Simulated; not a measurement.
# Fe2Ge4, r2SCAN with spin-orbit coupling: a self-consistent calculation at fixed positions

Program: an electronic-structure code (development build), plane waves with its own PAW datasets. The cell is a known structure type with other elements put in, then strained and with its atoms displaced. It was generated, and needn't be a real material.

## Input

Lengths are in Å, energies in eV and positions fractional. Keys for the starting density, mixing and convergence are left out.

```yaml
crystal:
  lattice:
    - [5.16429, 0.010016, -0.031176]
    - [0.011567, 5.985062, -0.026352]
    - [-0.01709, -0.012509, 2.781603]
  atoms:
    - { symbol: Fe, position: [0.006413, 0.000979, 0.970165] }
    - { symbol: Fe, position: [0.512655, 0.49126, 0.504087] }
    - { symbol: Ge, position: [0.171078, 0.353846, 0.008591] }
    - { symbol: Ge, position: [0.806102, 0.643284, 0.019097] }
    - { symbol: Ge, position: [0.706893, 0.120744, 0.538032] }
    - { symbol: Ge, position: [0.29993, 0.839217, 0.527447] }
kpoints:
  mp_grid: { grid: [4, 3, 6], shift: [0.0, 0.0, 0.5] }
magnetization:
  noncollinear: true
  spin_orbit: true
scf:
  occupations: { method: fermi_dirac }
hamiltonian:
  pseudopotentials: { kind: paw_fr }
  xc: r2scan
basis:
  ecutwfc: 500
```

## Result

- Free energy: -26167.0112 eV per cell, -4361.1685 eV per atom (its zero depends on the PAW datasets)
- Energy extrapolated to zero smearing: -26166.9445 eV per cell
- Valence electrons: 88
- k-points at the start of the run: 36
- Spin: spinor wavefunctions, with every site's spin moment under 0.01 μB

Electrons near each atom are the smooth valence density's integral over a sphere (radii in Å: Fe 1.40, Ge 1.40). The spheres may overlap, only waves up to 11 Å⁻¹ are summed, and the values aren't ionic charges.

| Atom | Electrons |
|---|---|
| Fe 1 | 16.74 |
| Fe 2 | 16.34 |
| Ge 3 | 13.21 |
| Ge 4 | 13.37 |
| Ge 5 | 13.39 |
| Ge 6 | 13.29 |

Long-wave Fourier components of the smooth valence density, as its integral over the cell times exp(-iG·r), in electrons:

| h k l | d, Å | Re | Im |
|---|---|---|---|
| 0 1 0 | 5.985 | 0.39 | 0.95 |
| 1 0 0 | 5.164 | 3.00 | 1.42 |
| 1 1 0 | 3.917 | 17.1 | -1.38 |
| 1 -1 0 | 3.902 | 16.2 | 1.41 |
| 0 2 0 | 2.992 | 14.5 | 0.01 |
| 0 0 1 | 2.781 | 0.20 | 4.54 |
| 1 2 0 | 2.593 | 31.0 | 4.44 |
| 1 -2 0 | 2.585 | -32.1 | 4.92 |
| 2 0 0 | 2.582 | -5.52 | -3.48 |
| 0 1 -1 | 2.531 | -1.50 | -6.01 |
| 0 1 1 | 2.514 | -0.28 | 3.81 |
| 1 0 -1 | 2.461 | 31.7 | -0.80 |
| 1 0 1 | 2.436 | 31.5 | -0.62 |
| 2 1 0 | 2.374 | -18.8 | -1.58 |

A later search on this cell and these settings reached a state 37 meV per atom lower, so the state above isn't the ground state.
